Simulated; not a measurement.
# Ru2O4, r2SCAN: a self-consistent calculation at fixed positions

Program: an electronic-structure code (development build), plane waves with its own PAW datasets. The cell is a known structure type with other elements put in, at an estimated volume. It was generated, and needn't be a real material.

## Input

Lengths are in Å, energies in eV and positions fractional. Keys for the starting density, mixing and convergence are left out.

```yaml
crystal:
  lattice:
    - [4.60439626, 0.0, 0.0]
    - [0.0, 4.60439626, 0.0]
    - [0.0, 0.0, 3.0267076]
  atoms:
    - { symbol: Ru, position: [0.0, 0.0, 0.0], spin: 4.0 }
    - { symbol: Ru, position: [0.5, 0.5, 0.5], spin: -4.0 }
    - { symbol: O, position: [0.304, 0.304, 0.0] }
    - { symbol: O, position: [0.696, 0.696, 0.0] }
    - { symbol: O, position: [0.804, 0.196, 0.5] }
    - { symbol: O, position: [0.196, 0.804, 0.5] }
kpoints:
  mp_grid: { grid: [4, 4, 6], shift: [0.0, 0.0, 0.0] }
magnetization:
  spin_polarized: true
scf:
  occupations: { method: gaussian, width: 0.0319 }
hamiltonian:
  pseudopotentials: { kind: paw }
  xc: r2scan
basis:
  ecutwfc: 500
```

## Result

- Free energy: -14052.3997 eV per cell, -2342.0666 eV per atom (its zero depends on the PAW datasets)
- Energy extrapolated to zero smearing: -14052.3990 eV per cell
- Valence electrons: 56
- k-points at the start of the run: 28
- Spin: collinear
- Total spin moment of the cell: about 0.0 μB

Electrons near each atom are the smooth valence density's integral over a sphere (radii in Å: Ru 1.40, O 0.95). The spheres may overlap, only waves up to 11 Å⁻¹ are summed, and the values aren't ionic charges. The spin moments are the program's own, from other spheres that don't overlap.

| Atom | Electrons | Spin moment, μB |
|---|---|---|
| Ru 1 | 15.71 | 0.87 |
| Ru 2 | 15.71 | -0.87 |
| O 3 | 5.76 | -0.06 |
| O 4 | 5.76 | -0.06 |
| O 5 | 5.76 | 0.06 |
| O 6 | 5.76 | 0.06 |

Long-wave Fourier components of the smooth valence density, as its integral over the cell times exp(-iG·r), in electrons:

| h k l | d, Å | Re | Im |
|---|---|---|---|
| 1 1 0 | 3.256 | 22.2 | 0.00 |
| 1 -1 0 | 3.256 | 22.2 | 0.00 |
| 0 1 1 | 2.529 | 10.7 | 0.00 |
| 0 1 -1 | 2.529 | 10.7 | 0.00 |
| 1 0 1 | 2.529 | 10.7 | 0.00 |
| 1 0 -1 | 2.529 | 10.7 | 0.00 |
| 0 2 0 | 2.302 | 3.24 | 0.00 |
| 2 0 0 | 2.302 | 3.24 | 0.00 |
| 1 1 1 | 2.217 | -12.1 | 0.00 |
| 1 1 -1 | 2.217 | -12.1 | 0.00 |
| 1 -1 1 | 2.217 | 12.1 | 0.00 |
| 1 -1 -1 | 2.217 | 12.1 | 0.00 |
| 1 2 0 | 2.059 | 7.52 | 0.00 |
| 1 -2 0 | 2.059 | -7.52 | 0.00 |

This state isn't known to be the ground state.
